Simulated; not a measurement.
# Cl4Co, r2SCAN: a self-consistent calculation at fixed positions

Program: an electronic-structure code (development build), plane waves with its own PAW datasets. The cell is a known structure type with other elements put in, at an estimated volume. It was generated, and needn't be a real material.

## Input

Lengths are in Å, energies in eV and positions fractional. Keys for the starting density, mixing and convergence are left out.

```yaml
crystal:
  lattice:
    - [3.93790733, 4.13507597, 0.0]
    - [3.93790733, -4.13507597, 0.0]
    - [0.0, 0.0, -3.53612022]
  atoms:
    - { symbol: Cl, position: [0.1894, 0.8106, 0.5] }
    - { symbol: Cl, position: [0.8106, 0.1894, 0.5] }
    - { symbol: Co, position: [0.0, 0.0, 0.0] }
    - { symbol: Cl, position: [0.2852, 0.2852, 0.0] }
    - { symbol: Cl, position: [0.7148, 0.7148, 0.0] }
kpoints:
  mp_grid: { grid: [3, 3, 5], shift: [0.5, 0.5, 0.5] }
magnetization:
  spin_polarized: false
scf:
  occupations: { method: fermi_dirac }
  lower_state_search: "off"
hamiltonian:
  pseudopotentials: { kind: paw }
  xc: r2scan
basis:
  ecutwfc: 500
```

## Result

- Free energy: -9468.1397 eV per cell, -1893.6279 eV per atom (its zero depends on the PAW datasets)
- Energy extrapolated to zero smearing: -9468.0463 eV per cell
- Valence electrons: 45
- k-points at the start of the run: 12
- Spin: not polarised

Electrons near each atom are the smooth valence density's integral over a sphere (radii in Å: Cl 1.28, Co 1.39). The spheres may overlap, only waves up to 11 Å⁻¹ are summed, and the values aren't ionic charges.

| Atom | Electrons |
|---|---|
| Cl 1 | 6.13 |
| Cl 2 | 6.13 |
| Co 3 | 16.61 |
| Cl 4 | 6.08 |
| Cl 5 | 6.08 |

Long-wave Fourier components of the smooth valence density, as its integral over the cell times exp(-iG·r), in electrons:

| h k l | d, Å | Re | Im |
|---|---|---|---|
| 0 1 0 | 5.703 | 17.0 | 0.00 |
| 1 0 0 | 5.703 | 17.0 | 0.00 |
| 1 -1 0 | 4.135 | 16.8 | 0.00 |
| 1 1 0 | 3.938 | 14.5 | 0.00 |
| 0 0 1 | 3.536 | 13.3 | 0.00 |
| 0 1 1 | 3.005 | 8.39 | 0.00 |
| 0 1 -1 | 3.005 | 8.39 | 0.00 |
| 1 0 1 | 3.005 | 8.39 | 0.00 |
| 1 0 -1 | 3.005 | 8.39 | 0.00 |
| 0 2 0 | 2.852 | 1.81 | 0.00 |
| 2 0 0 | 2.852 | 1.81 | 0.00 |
| 1 -1 1 | 2.688 | 21.7 | 0.00 |
| 1 -1 -1 | 2.688 | 21.7 | 0.00 |
| 1 1 1 | 2.631 | 0.94 | 0.00 |

This state isn't known to be the ground state.
